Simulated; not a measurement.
# Hg2Nd2, PBEsol +U: a self-consistent calculation at fixed positions

Program: an electronic-structure code (development build), plane waves with its own PAW datasets. The cell is a known structure type with other elements put in, then strained and with its atoms displaced. It was generated, and needn't be a real material.

## Input

Lengths are in Å, energies in eV and positions fractional. Keys for the starting density, mixing and convergence are left out.

```yaml
crystal:
  lattice:
    - [0.008129, 4.101762, 3.952759]
    - [4.029871, -0.039014, 3.999902]
    - [4.070137, 4.189171, -0.07928]
  atoms:
    - { symbol: Hg, position: [0.491217, 0.503704, 0.506912] }
    - { symbol: Hg, position: [0.744046, 0.746295, 0.75239] }
    - { symbol: Nd, position: [0.994772, 0.000251, 0.002839], spin: 3, spin_axis: [0.69678, 0.71716, -0.01357] }
    - { symbol: Nd, position: [0.241139, 0.260691, 0.249705], spin: -3, spin_axis: [0.69678, 0.71716, -0.01357] }
kpoints:
  mp_grid: { grid: [4, 4, 4], shift: [0.0, 0.5, 0.0] }
magnetization:
  noncollinear: true
  spin_orbit: false
scf:
  occupations: { method: fermi_dirac, width: 0.0615 }
hamiltonian:
  pseudopotentials: { kind: paw }
  xc: pbesol
  hubbard:
    projectors: all-electron-ortho-atomic
    sites: [{ species: Nd, l: f, u: 6.09, j: 0.96 }]
basis:
  ecutwfc: 420
```

## Result

- Free energy: -41808.5916 eV per cell, -10452.1479 eV per atom (its zero depends on the PAW datasets)
- Energy extrapolated to zero smearing: -41808.5781 eV per cell
- Valence electrons: 68
- k-points at the start of the run: 64
- Spin: spinor wavefunctions
- Total spin moment of the cell: about (-5.7, -5.9, 0.1) μB

Electrons near each atom are the smooth valence density's integral over a sphere (radii in Å: Hg 1.40, Nd 1.40). The spheres may overlap, only waves up to 11 Å⁻¹ are summed, and the values aren't ionic charges. The spin moments are the program's own, under a smooth weight round each atom that overlaps its neighbours', so an atom can show some of a neighbour's spin and they needn't add up to the total.

| Atom | Electrons | Spin moment (x, y, z), μB |
|---|---|---|
| Hg 1 | 18.49 | 0.00, 0.00, 0.00 |
| Hg 2 | 18.49 | 0.00, 0.00, 0.00 |
| Nd 3 | 11.66 | -2.52, -2.59, 0.05 |
| Nd 4 | 11.66 | -2.52, -2.59, 0.05 |

Eigenvalues of the Hubbard occupation matrices (spin and orbital together):

- Nd 3 4f: 0.00 0.00 0.00 0.00 0.00 0.00 0.00 0.00 0.00 0.00 0.97 0.98 0.98 0.98
- Nd 4 4f: 0.00 0.00 0.00 0.00 0.00 0.00 0.00 0.00 0.00 0.00 0.97 0.98 0.98 0.98

Long-wave Fourier components of the smooth valence density, as the integral over the cell of the density times exp(-iG·r), in electrons:

| h k l | d, Å | Re | Im |
|---|---|---|---|
| 0 0 1 | 4.783 | -6.18 | 7.00 |
| 0 1 0 | 4.721 | -7.52 | 6.85 |
| 1 1 1 | 4.661 | -5.63 | -6.13 |
| 1 0 0 | 4.650 | -6.52 | 5.90 |
| 1 0 1 | 4.163 | 0.02 | -0.56 |
| 0 1 1 | 4.046 | -0.02 | -0.72 |
| 1 1 0 | 4.014 | 0.02 | -0.06 |
| 0 1 -1 | 2.935 | 37.6 | 0.37 |
| 1 1 2 | 2.918 | 37.4 | -0.38 |
| 1 -1 0 | 2.885 | 36.9 | 2.13 |
| 1 0 -1 | 2.861 | 36.6 | 2.46 |
| 2 1 1 | 2.846 | 36.4 | 2.09 |
| 1 2 1 | 2.839 | 36.3 | 0.00 |
| 1 0 2 | 2.527 | -5.36 | -4.81 |

This state isn't known to be the ground state. An open f shell has many self-consistent states, and a run often ends in a higher one.
